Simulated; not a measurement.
# Tm2In6, r2SCAN: a self-consistent calculation at fixed positions

Program: an electronic-structure code (development build), plane waves with its own PAW datasets. The cell matches entry 1538914 of the Crystallography Open Database, at 1.000 times its volume per atom.

## Input

Lengths are in Å, energies in eV and positions fractional. Keys for the starting density, mixing and convergence are left out.

```yaml
crystal:
  lattice:
    - [4.45474536, 0.0, 0.0]
    - [0.0, 8.90949073, 0.0]
    - [0.0, 0.0, 4.45474536]
  atoms:
    - { symbol: Tm, position: [0.0, 0.0, 0.0], spin: 2.0 }
    - { symbol: Tm, position: [0.0, 0.5, 0.0], spin: -2.0 }
    - { symbol: In, position: [0.0, 0.25, 0.5] }
    - { symbol: In, position: [0.0, 0.75, 0.5] }
    - { symbol: In, position: [0.5, 0.0, 0.5] }
    - { symbol: In, position: [0.5, 0.5, 0.5] }
    - { symbol: In, position: [0.5, 0.25, 0.0] }
    - { symbol: In, position: [0.5, 0.75, 0.0] }
kpoints:
  mp_grid: { grid: [4, 2, 4], shift: [0.0, 0.5, 0.0] }
magnetization:
  spin_polarized: true
scf:
  occupations: { method: fermi_dirac }
hamiltonian:
  pseudopotentials: { kind: paw }
  xc: r2scan
basis:
  ecutwfc: 500
```

## Result

- Free energy: -59520.3486 eV per cell, -7440.0436 eV per atom (its zero depends on the PAW datasets)
- Energy extrapolated to zero smearing: -59520.2611 eV per cell
- Valence electrons: 124
- k-points at the start of the run: 16 (the crystal's symmetry wasn't imposed)
- Spin: collinear
- Total spin moment of the cell: about 0.0 μB

Electrons near each atom are the smooth valence density's integral over a sphere (radii in Å: Tm 1.40, In 1.40). The spheres may overlap, only waves up to 11 Å⁻¹ are summed, and the values aren't ionic charges. The spin moments are the program's own, from other spheres that don't overlap.

| Atom | Electrons | Spin moment, μB |
|---|---|---|
| Tm 1 | 20.88 | 1.54 |
| Tm 2 | 20.88 | -1.54 |
| In 3 | 11.63 | 0.00 |
| In 4 | 11.63 | 0.00 |
| In 5 | 11.63 | 0.00 |
| In 6 | 11.63 | 0.00 |
| In 7 | 11.63 | 0.00 |
| In 8 | 11.63 | 0.00 |

Long-wave Fourier components of the smooth valence density, as its integral over the cell times exp(-iG·r), in electrons:

| h k l | d, Å | Re | Im |
|---|---|---|---|
| 0 2 0 | 4.455 | 17.9 | 0.00 |
| 0 0 1 | 4.455 | 17.9 | 0.00 |
| 1 0 0 | 4.455 | 17.9 | 0.00 |
| 0 2 1 | 3.150 | 16.4 | 0.00 |
| 0 2 -1 | 3.150 | 16.4 | 0.00 |
| 1 2 0 | 3.150 | 16.4 | 0.00 |
| 1 -2 0 | 3.150 | 16.4 | 0.00 |
| 1 0 1 | 3.150 | 16.4 | 0.00 |
| 1 0 -1 | 3.150 | 16.4 | 0.00 |
| 1 2 1 | 2.572 | 67.4 | 0.00 |
| 1 2 -1 | 2.572 | 67.3 | 0.00 |
| 1 -2 1 | 2.572 | 67.3 | 0.00 |
| 1 -2 -1 | 2.572 | 67.4 | 0.00 |
| 0 4 0 | 2.227 | 58.3 | 0.00 |

This state isn't known to be the ground state. An open f shell has many self-consistent states, and a run often ends in a higher one.
